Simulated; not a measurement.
# Ho4In2, PBE +U: a self-consistent calculation at fixed positions

Program: an electronic-structure code (development build), plane waves with its own PAW datasets. The cell matches entry 1538929 of the Crystallography Open Database, at 1.010 times its volume per atom.

## Input

Lengths are in Å, energies in eV and positions fractional. Keys for the starting density, mixing and convergence are left out.

```yaml
crystal:
  lattice:
    - [5.33690683, 0.0, 0.0]
    - [-2.66845341, 4.62189777, 0.0]
    - [0.0, 0.0, 6.68442814]
  atoms:
    - { symbol: Ho, position: [0.0, 0.0, 0.0], spin: 4.0 }
    - { symbol: Ho, position: [0.0, 0.0, 0.5], spin: -4.0 }
    - { symbol: Ho, position: [0.3333, 0.6667, 0.75], spin: 4.0 }
    - { symbol: Ho, position: [0.6666, 0.3333, 0.25], spin: -4.0 }
    - { symbol: In, position: [0.3333, 0.6667, 0.25] }
    - { symbol: In, position: [0.6666, 0.3333, 0.75] }
kpoints:
  mp_grid: { grid: [4, 4, 3], shift: [0.0, 0.0, 0.5] }
magnetization:
  spin_polarized: true
scf:
  occupations: { method: fermi_dirac, width: 0.1057 }
hamiltonian:
  pseudopotentials: { kind: paw }
  xc: pbe
  hubbard:
    projectors: all-electron-ortho-atomic
    sites: [{ species: Ho, l: f, u_eff: 3.25 }]
basis:
  ecutwfc: 420
```

## Result

- Free energy: -56473.4224 eV per cell, -9412.2371 eV per atom (its zero depends on the PAW datasets)
- Energy extrapolated to zero smearing: -56473.2445 eV per cell
- Valence electrons: 110
- k-points at the start of the run: 26
- Spin: collinear
- Total spin moment of the cell: about 0.0 μB

Electrons near each atom are the smooth valence density's integral over a sphere (radii in Å: Ho 1.40, In 1.40). The spheres may overlap, only waves up to 11 Å⁻¹ are summed, and the values aren't ionic charges. The spin moments are the program's own, from other spheres that don't overlap.

| Atom | Electrons | Spin moment, μB |
|---|---|---|
| Ho 1 | 18.85 | 3.61 |
| Ho 2 | 18.85 | -3.61 |
| Ho 3 | 18.86 | 3.68 |
| Ho 4 | 18.86 | -3.68 |
| In 5 | 11.59 | 0.00 |
| In 6 | 11.59 | 0.00 |

Long-wave Fourier components of the smooth valence density, as its integral over the cell times exp(-iG·r), in electrons:

| h k l | d, Å | Re | Im |
|---|---|---|---|
| 0 1 0 | 4.622 | 6.75 | 0.00 |
| 1 0 0 | 4.622 | 6.73 | -0.01 |
| 1 -1 0 | 4.622 | 6.73 | -0.01 |
| 0 1 1 | 3.802 | -11.0 | 0.00 |
| 0 1 -1 | 3.802 | 11.0 | 0.00 |
| 1 0 1 | 3.802 | 11.0 | 0.00 |
| 1 0 -1 | 3.802 | -11.0 | 0.00 |
| 1 -1 1 | 3.802 | -11.0 | 0.00 |
| 1 -1 -1 | 3.802 | 11.0 | 0.00 |
| 0 0 2 | 3.342 | -16.6 | 0.00 |
| 0 1 2 | 2.708 | 44.3 | 0.00 |
| 0 1 -2 | 2.708 | 44.3 | 0.00 |
| 1 0 2 | 2.708 | 44.3 | 0.00 |
| 1 0 -2 | 2.708 | 44.3 | 0.01 |

This state isn't known to be the ground state. An open f shell has many self-consistent states, and a run often ends in a higher one.
